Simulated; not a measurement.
# S4Y2Pd2Ni, PBE: a self-consistent calculation at fixed positions

Program: an electronic-structure code (development build), plane waves with its own PAW datasets. The cell is a crystal's, with a point defect. It was generated, and needn't be a real material.

## Input

Lengths are in Å, energies in eV and positions fractional. Keys for the starting density, mixing and convergence are left out.

```yaml
crystal:
  lattice:
    - [3.01414, -0.012825, 4.977936]
    - [2.900675, -6.661044, 0.084699]
    - [2.900546, 0.063551, -4.90939]
  atoms:
    - { symbol: S, position: [0.569093, 0.196983, 0.246013] }
    - { symbol: S, position: [0.192678, 0.198629, 0.562628] }
    - { symbol: S, position: [0.472839, 0.789098, 0.81131] }
    - { symbol: S, position: [0.789654, 0.790121, 0.40832] }
    - { symbol: "Y", position: [0.156926, 0.691424, 0.105681] }
    - { symbol: "Y", position: [0.835934, 0.357099, 0.843869] }
    - { symbol: Pd, position: [0.496359, 0.991376, 0.504515] }
    - { symbol: Pd, position: [0.961829, 0.996138, 0.50655] }
    - { symbol: Ni, position: [0.538658, 0.004724, 0.021147] }
kpoints:
  mp_grid: { grid: [4, 3, 4], shift: [0.5, 0.5, 0.0] }
magnetization:
  spin_polarized: false
scf:
  occupations: { method: fermi_dirac, width: 0.066 }
  lower_state_search: "off"
hamiltonian:
  pseudopotentials: { kind: paw }
  xc: pbe
basis:
  ecutwfc: 420
```

## Result

- Free energy: -31091.0293 eV per cell, -3454.5588 eV per atom (its zero depends on the PAW datasets)
- Energy extrapolated to zero smearing: -31090.9653 eV per cell
- Valence electrons: 100
- k-points at the start of the run: 24
- Spin: not polarised

Electrons near each atom are the smooth valence density's integral over a sphere (radii in Å: S 1.32, Y 1.40, Pd 1.40, Ni 1.38). The spheres may overlap, only waves up to 11 Å⁻¹ are summed, and the values aren't ionic charges.

| Atom | Electrons |
|---|---|
| S 1 | 6.13 |
| S 2 | 5.66 |
| S 3 | 5.68 |
| S 4 | 6.08 |
| Y 5 | 8.67 |
| Y 6 | 8.64 |
| Pd 7 | 17.99 |
| Pd 8 | 18.39 |
| Ni 9 | 18.58 |

Long-wave Fourier components of the smooth valence density, as its integral over the cell times exp(-iG·r), in electrons:

| h k l | d, Å | Re | Im |
|---|---|---|---|
| 0 1 0 | 6.685 | 46.3 | 2.39 |
| 1 0 -1 | 4.942 | -10.7 | -3.76 |
| 1 0 0 | 4.798 | -13.3 | 8.43 |
| 1 1 0 | 4.776 | -15.9 | 5.48 |
| 0 0 1 | 4.737 | -9.62 | -0.41 |
| 0 1 1 | 4.668 | -15.3 | -1.40 |
| 1 1 -1 | 4.004 | -22.5 | 0.02 |
| 1 -1 -1 | 3.945 | -24.6 | -2.01 |
| 1 -1 0 | 3.375 | -22.9 | 4.85 |
| 0 1 -1 | 3.372 | -19.9 | 4.76 |
| 1 2 0 | 3.352 | -23.7 | 8.60 |
| 0 2 0 | 3.342 | 23.5 | 2.03 |
| 0 2 1 | 3.297 | -20.0 | -0.83 |
| 1 1 1 | 2.956 | 7.18 | 3.28 |

This state isn't known to be the ground state.
